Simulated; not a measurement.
# Lu2O11SnNi2Ba4, PBE: a self-consistent calculation at fixed positions

Program: an electronic-structure code (development build), plane waves with its own PAW datasets. The cell is a crystal's, with a point defect. It was generated, and needn't be a real material.

## Input

Lengths are in Å, energies in eV and positions fractional. Keys for the starting density, mixing and convergence are left out.

```yaml
crystal:
  lattice:
    - [-4.367268, 8.11273, 4.25818]
    - [4.451412, 0.015866, 4.310593]
    - [4.474938, 4.11403, -0.00766]
  atoms:
    - { symbol: Lu, position: [0.994389, 0.004326, 0.014853] }
    - { symbol: Lu, position: [0.501206, 0.477327, 0.006665] }
    - { symbol: O, position: [0.372806, 0.625744, 0.265703] }
    - { symbol: O, position: [0.862763, 0.108962, 0.282536] }
    - { symbol: O, position: [0.12907, 0.877763, 0.276793] }
    - { symbol: O, position: [0.640428, 0.363017, 0.284145] }
    - { symbol: Sn, position: [0.121963, 0.837863, 0.7527] }
    - { symbol: O, position: [0.622229, 0.375114, 0.753358] }
    - { symbol: O, position: [0.374022, 0.631063, 0.748456] }
    - { symbol: O, position: [0.872117, 0.124034, 0.72638] }
    - { symbol: O, position: [0.132199, 0.381015, 0.760781] }
    - { symbol: O, position: [0.626145, 0.891885, 0.736161] }
    - { symbol: O, position: [0.375714, 0.105757, 0.265933] }
    - { symbol: O, position: [0.86779, 0.608147, 0.263201] }
    - { symbol: Ni, position: [0.257552, 0.74967, 0.50742], spin: 2.0 }
    - { symbol: Ni, position: [0.763094, 0.278494, 0.481507], spin: 2.0 }
    - { symbol: Ba, position: [0.131242, 0.371545, 0.260286] }
    - { symbol: Ba, position: [0.619863, 0.890226, 0.25135] }
    - { symbol: Ba, position: [0.376528, 0.131688, 0.752245] }
    - { symbol: Ba, position: [0.862175, 0.608598, 0.768917] }
kpoints:
  mp_grid: { grid: [2, 4, 4], shift: [0.0, 0.0, 0.5] }
magnetization:
  spin_polarized: true
scf:
  occupations: { method: cold, width: 0.0973 }
hamiltonian:
  pseudopotentials: { kind: paw }
  xc: pbe
basis:
  ecutwfc: 420
```

## Result

- Free energy: -77215.8789 eV per cell, -3860.7939 eV per atom (its zero depends on the PAW datasets)
- Energy extrapolated to zero smearing: -77215.8786 eV per cell
- Valence electrons: 206
- k-points at the start of the run: 16
- Spin: collinear

Electrons near each atom are the smooth valence density's integral over a sphere (radii in Å: Lu 1.40, O 0.95, Sn 1.40, Ni 1.38, Ba 1.40). The spheres may overlap, only waves up to 11 Å⁻¹ are summed, and the values aren't ionic charges. The spin moments are the program's own, from other spheres that don't overlap.

| Atom | Electrons | Spin moment, μB |
|---|---|---|
| Lu 1 | 23.31 | 0.00 |
| Lu 2 | 23.21 | 0.00 |
| O 3 | 5.54 | 0.04 |
| O 4 | 5.55 | 0.00 |
| O 5 | 5.58 | 0.00 |
| O 6 | 5.60 | 0.12 |
| Sn 7 | 12.76 | 0.00 |
| O 8 | 5.57 | 0.01 |
| O 9 | 5.62 | 0.01 |
| O 10 | 5.59 | 0.02 |
| O 11 | 5.55 | 0.00 |
| O 12 | 5.49 | 0.17 |
| O 13 | 5.59 | 0.01 |
| O 14 | 5.59 | 0.00 |
| Ni 15 | 18.25 | 0.00 |
| Ni 16 | 18.15 | -0.02 |
| Ba 17 | 7.43 | 0.00 |
| Ba 18 | 7.36 | 0.00 |
| Ba 19 | 7.37 | 0.00 |
| Ba 20 | 7.38 | 0.00 |

Long-wave Fourier components of the smooth valence density, as its integral over the cell times exp(-iG·r), in electrons:

| h k l | d, Å | Re | Im |
|---|---|---|---|
| 1 0 0 | 9.763 | 4.26 | -3.25 |
| 0 1 1 | 5.323 | -6.87 | -2.97 |
| 0 1 0 | 5.187 | 0.45 | 1.16 |
| 1 0 1 | 5.009 | 6.07 | 2.62 |
| 0 0 1 | 4.960 | 5.64 | 1.79 |
| 1 1 1 | 4.945 | 3.81 | 9.35 |
| 1 -1 0 | 4.922 | 5.08 | -7.67 |
| 2 0 0 | 4.881 | 6.87 | -0.24 |
| 1 -1 -1 | 4.442 | 64.7 | 0.10 |
| 1 1 0 | 4.301 | 74.0 | 0.88 |
| 2 0 1 | 4.081 | 74.7 | -3.21 |
| 1 0 -1 | 4.002 | -6.34 | -2.20 |
| 2 -1 0 | 3.882 | -0.04 | 1.36 |
| 2 1 1 | 3.850 | 0.33 | 2.44 |

This state isn't known to be the ground state.
